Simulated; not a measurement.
# CsPbCl3, revPBE: a self-consistent calculation at fixed positions

Program: an electronic-structure code (development build), plane waves with its own PAW datasets. The cell is a known structure type with other elements put in, at an estimated volume. It was generated, and needn't be a real material.

## Input

Lengths are in Å, energies in eV and positions fractional. Keys for the starting density, mixing and convergence are left out.

```yaml
crystal:
  lattice:
    - [5.484444, 0.0, 0.0]
    - [0.0, 5.484444, 0.0]
    - [0.0, 0.0, 5.484444]
  atoms:
    - { symbol: Cs, position: [0.0, 0.0, 0.0] }
    - { symbol: Pb, position: [0.5, 0.5, 0.5] }
    - { symbol: Cl, position: [0.0, 0.5, 0.5] }
    - { symbol: Cl, position: [0.5, 0.0, 0.5] }
    - { symbol: Cl, position: [0.5, 0.5, 0.0] }
kpoints:
  mp_grid: { grid: [4, 4, 4], shift: [0.5, 0.5, 0.5] }
magnetization:
  spin_polarized: false
scf:
  occupations: { method: fermi_dirac }
  lower_state_search: "off"
hamiltonian:
  pseudopotentials: { kind: paw }
  xc: revpbe
basis:
  ecutwfc: 420
```

## Result

- Free energy: -20848.8804 eV per cell, -4169.7761 eV per atom (its zero depends on the PAW datasets)
- Energy extrapolated to zero smearing: -20848.8804 eV per cell
- Valence electrons: 44
- k-points at the start of the run: 4
- Spin: not polarised

Electrons near each atom are the smooth valence density's integral over a sphere (radii in Å: Cs 1.40, Pb 1.40, Cl 1.28). The spheres may overlap, only waves up to 11 Å⁻¹ are summed, and the values aren't ionic charges.

| Atom | Electrons |
|---|---|
| Cs 1 | 6.69 |
| Pb 2 | 11.93 |
| Cl 3 | 6.25 |
| Cl 4 | 6.25 |
| Cl 5 | 6.25 |

Long-wave Fourier components of the smooth valence density, as its integral over the cell times exp(-iG·r), in electrons:

| h k l | d, Å | Re | Im |
|---|---|---|---|
| 0 0 1 | 5.484 | -10.8 | 0.00 |
| 0 1 0 | 5.484 | -10.8 | 0.00 |
| 1 0 0 | 5.484 | -10.8 | 0.00 |
| 0 1 1 | 3.878 | 8.98 | 0.00 |
| 0 1 -1 | 3.878 | 8.98 | 0.00 |
| 1 0 1 | 3.878 | 8.98 | 0.00 |
| 1 0 -1 | 3.878 | 8.98 | 0.00 |
| 1 1 0 | 3.878 | 8.98 | 0.00 |
| 1 -1 0 | 3.878 | 8.98 | 0.00 |
| 1 1 1 | 3.166 | 6.92 | 0.00 |
| 1 1 -1 | 3.166 | 6.92 | 0.00 |
| 1 -1 1 | 3.166 | 6.92 | 0.00 |
| 1 -1 -1 | 3.166 | 6.92 | 0.00 |
| 0 0 2 | 2.742 | 18.5 | 0.00 |

This state isn't known to be the ground state.
